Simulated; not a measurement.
# NaO2Rh, HSE06: a self-consistent calculation at fixed positions

Program: an electronic-structure code (development build), plane waves with its own PAW datasets. The cell is strained, with displaced atoms. It was generated, and needn't be a real material.

## Input

Lengths are in Å, energies in eV and positions fractional. Keys for the starting density, mixing and convergence are left out.

```yaml
crystal:
  lattice:
    - [3.129022, 0.0386, -0.063064]
    - [-1.531082, 2.581745, 0.040126]
    - [-0.127678, -1.717443, 5.259301]
  atoms:
    - { symbol: Na, position: [0.965071, 0.971679, 0.989876] }
    - { symbol: O, position: [0.232165, 0.47295, 0.707527] }
    - { symbol: O, position: [0.792561, 0.599754, 0.31139] }
    - { symbol: Rh, position: [0.525248, 0.993142, 0.490209], spin: 1.0 }
kpoints:
  mp_grid: { grid: [4, 4, 2], shift: [0, 0, 0] }
magnetization:
  spin_polarized: true
scf:
  occupations: { method: fermi_dirac, width: 0.0274 }
hamiltonian:
  pseudopotentials: { kind: paw }
  xc: hse06
basis:
  ecutwfc: 420
```

## Result

The hybrid ran on the mesh above. Its free energy and density were then corrected to a 7×7×4 mesh, by adding the change that a PBE run showed between the two meshes.

- Free energy: -9025.3248 eV per cell, -2256.3312 eV per atom (its zero depends on the PAW datasets)
- Valence electrons: 38
- k-points at the start of the run: 20
- Spin: collinear, with every site's spin moment under 0.01 μB

Electrons near each atom are the smooth valence density's integral over a sphere (radii in Å: Na 1.40, O 0.95, Rh 1.40). The spheres may overlap, only waves up to 11 Å⁻¹ are summed, and the values aren't ionic charges.

| Atom | Electrons |
|---|---|
| Na 1 | 8.52 |
| O 2 | 5.72 |
| O 3 | 5.79 |
| Rh 4 | 16.75 |

Long-wave Fourier components of the smooth valence density, as the integral over the cell of the density times exp(-iG·r), in electrons:

| h k l | d, Å | Re | Im |
|---|---|---|---|
| 0 0 1 | 5.262 | -9.90 | -0.13 |
| 1 0 0 | 2.657 | -1.72 | 2.76 |
| 0 0 2 | 2.631 | 9.03 | 2.73 |
| 1 -1 0 | 2.630 | -1.28 | 2.38 |
| 1 0 -1 | 2.588 | 7.26 | -0.93 |
| 0 1 -1 | 2.563 | -3.58 | 1.00 |
| 1 -1 1 | 2.484 | 7.23 | -1.31 |
| 0 1 0 | 2.475 | 7.89 | 3.10 |
| 1 -1 -1 | 2.240 | 19.2 | -0.91 |
| 1 0 1 | 2.202 | 19.0 | 0.05 |
| 0 1 -2 | 2.164 | 19.5 | -1.02 |
| 1 0 -2 | 2.089 | 1.36 | 2.63 |
| 0 1 1 | 2.014 | 2.30 | -0.56 |
| 1 -1 2 | 1.993 | 1.09 | 1.51 |

This state isn't known to be the ground state.
